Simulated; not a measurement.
# SCN2H4, r2SCAN: a self-consistent calculation at fixed positions

Program: an electronic-structure code (development build), plane waves with its own PAW datasets. The system is an isolated atom, molecule or cluster in a periodic box.

## Input

Lengths are in Å, energies in eV and positions fractional. Keys for the starting density, mixing and convergence are left out.

```yaml
crystal:
  lattice:
    - [11.00026, 0.0, 0.0]
    - [0.0, 11.289794, 0.0]
    - [0.0, 0.0, 11.397844]
  atoms:
    - { symbol: S, position: [0.453343216, 0.367514178, 0.478520383] }
    - { symbol: C, position: [0.472997147, 0.489456067, 0.54919446] }
    - { symbol: "N", position: [0.450264188, 0.602024671, 0.495330953] }
    - { symbol: "N", position: [0.55053575, 0.632485822, 0.419725638] }
    - { symbol: H, position: [0.509514221, 0.484793883, 0.635969814] }
    - { symbol: H, position: [0.377187367, 0.601107971, 0.442718226] }
    - { symbol: H, position: [0.546672931, 0.563033026, 0.364030186] }
    - { symbol: H, position: [0.622812633, 0.629581782, 0.464323636] }
kpoints:
  mp_grid: { grid: [1, 1, 1], shift: [0.0, 0.0, 0.0] }
magnetization:
  spin_polarized: false
scf:
  occupations: { method: fermi_dirac }
  lower_state_search: "off"
hamiltonian:
  pseudopotentials: { kind: paw }
  xc: r2scan
basis:
  ecutwfc: 500
```

## Result

- Free energy: -1988.8798 eV per cell, -248.6100 eV per atom (its zero depends on the PAW datasets)
- Energy extrapolated to zero smearing: -1988.8798 eV per cell
- Valence electrons: 24
- k-points at the start of the run: 1
- Spin: not polarised

Electrons near each atom are the smooth valence density's integral over a sphere (radii in Å: S 1.32, C 1.06, N 1.02, H 0.66). The spheres may overlap, only waves up to 11 Å⁻¹ are summed, and the values aren't ionic charges.

| Atom | Electrons |
|---|---|
| S 1 | 5.65 |
| C 2 | 4.53 |
| N 3 | 5.56 |
| N 4 | 5.56 |
| H 5 | 0.90 |
| H 6 | 1.00 |
| H 7 | 1.00 |
| H 8 | 1.12 |

Long-wave Fourier components of the smooth valence density, as its integral over the cell times exp(-iG·r), in electrons:

| h k l | d, Å | Re | Im |
|---|---|---|---|
| 0 0 1 | 11.398 | -21.5 | -2.65 |
| 0 1 0 | 11.290 | -17.9 | 3.57 |
| 1 0 0 | 11.000 | -21.7 | -1.99 |
| 0 1 1 | 8.021 | 18.0 | -1.67 |
| 0 1 -1 | 8.021 | 14.0 | -4.41 |
| 1 0 1 | 7.915 | 20.2 | 4.35 |
| 1 0 -1 | 7.915 | 18.6 | -0.17 |
| 1 1 0 | 7.879 | 14.7 | -1.51 |
| 1 -1 0 | 7.879 | 17.8 | 4.81 |
| 1 1 1 | 6.481 | -15.5 | 0.59 |
| 1 1 -1 | 6.481 | -10.8 | 1.34 |
| 1 -1 1 | 6.481 | -14.5 | -6.24 |
| 1 -1 -1 | 6.481 | -17.1 | -2.52 |
| 0 0 2 | 5.699 | 15.4 | 4.22 |

This state isn't known to be the ground state.
